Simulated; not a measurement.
# Si2CeCo2, PBE +U: a self-consistent calculation at fixed positions

Program: an electronic-structure code (development build), plane waves with its own PAW datasets. The cell matches entry 1540263 of the Crystallography Open Database, at 1.047 times its volume per atom.

## Input

Lengths are in Å, energies in eV and positions fractional. Keys for the starting density, mixing and convergence are left out.

```yaml
crystal:
  lattice:
    - [-2.01038784, 2.01038784, 4.96504877]
    - [2.01038784, -2.01038784, 4.96504877]
    - [2.01038784, 2.01038784, -4.96504877]
  atoms:
    - { symbol: Si, position: [0.377, 0.377, 0.0] }
    - { symbol: Si, position: [0.623, 0.623, 0.0] }
    - { symbol: Ce, position: [0.0, 0.0, 0.0] }
    - { symbol: Co, position: [0.75, 0.25, 0.5] }
    - { symbol: Co, position: [0.25, 0.75, 0.5] }
kpoints:
  mp_grid: { grid: [5, 5, 6], shift: [0.0, 0.0, 0.5] }
magnetization:
  spin_polarized: true
scf:
  occupations: { method: fermi_dirac, width: 0.0107 }
hamiltonian:
  pseudopotentials: { kind: paw }
  xc: pbe
  hubbard:
    projectors: all-electron-ortho-atomic
    sites: [{ species: Ce, l: f, u: 5.84, j: 0.68 }]
basis:
  ecutwfc: 420
```

## Result

- Free energy: -18102.1934 eV per cell, -3620.4387 eV per atom (its zero depends on the PAW datasets)
- Energy extrapolated to zero smearing: -18102.1928 eV per cell
- Valence electrons: 54
- k-points at the start of the run: 75 (the crystal's symmetry wasn't imposed)
- Spin: collinear
- Total spin moment of the cell: about 1.2 μB

Electrons near each atom are the smooth valence density's integral over a sphere (radii in Å: Si 1.40, Ce 1.40, Co 1.39). The spheres may overlap, only waves up to 11 Å⁻¹ are summed, and the values aren't ionic charges. The spin moments are the program's own, from other spheres that don't overlap.

| Atom | Electrons | Spin moment, μB |
|---|---|---|
| Si 1 | 3.66 | 0.00 |
| Si 2 | 3.66 | 0.00 |
| Ce 3 | 9.39 | 0.99 |
| Co 4 | 16.77 | 0.08 |
| Co 5 | 16.77 | 0.08 |

Eigenvalues of the Hubbard occupation matrices (spin up; spin down):

- Ce 3 4f: 0.01 0.01 0.01 0.01 0.01 0.01 0.98; 0.01 0.01 0.01 0.01 0.01 0.01 0.01

Long-wave Fourier components of the smooth valence density, as its integral over the cell times exp(-iG·r), in electrons:

| h k l | d, Å | Re | Im |
|---|---|---|---|
| 1 1 -1 | 4.965 | -21.9 | 0.00 |
| 0 1 0 | 3.727 | 3.73 | 0.00 |
| 0 1 -1 | 3.727 | 3.73 | 0.00 |
| 1 0 0 | 3.727 | 3.73 | 0.00 |
| 1 0 -1 | 3.727 | 3.73 | 0.00 |
| 0 0 1 | 2.843 | -18.6 | 0.00 |
| 1 -1 0 | 2.843 | -18.6 | 0.00 |
| 1 2 -2 | 2.555 | 4.14 | 0.00 |
| 1 2 -1 | 2.555 | 4.15 | 0.00 |
| 2 1 -2 | 2.555 | 4.15 | 0.00 |
| 2 1 -1 | 2.555 | 4.14 | 0.00 |
| 2 2 -2 | 2.482 | 24.4 | 0.00 |
| 0 2 -1 | 2.467 | 25.5 | 0.00 |
| 1 1 0 | 2.467 | 25.5 | 0.00 |

This state isn't known to be the ground state. An open f shell has many self-consistent states, and a run often ends in a higher one.
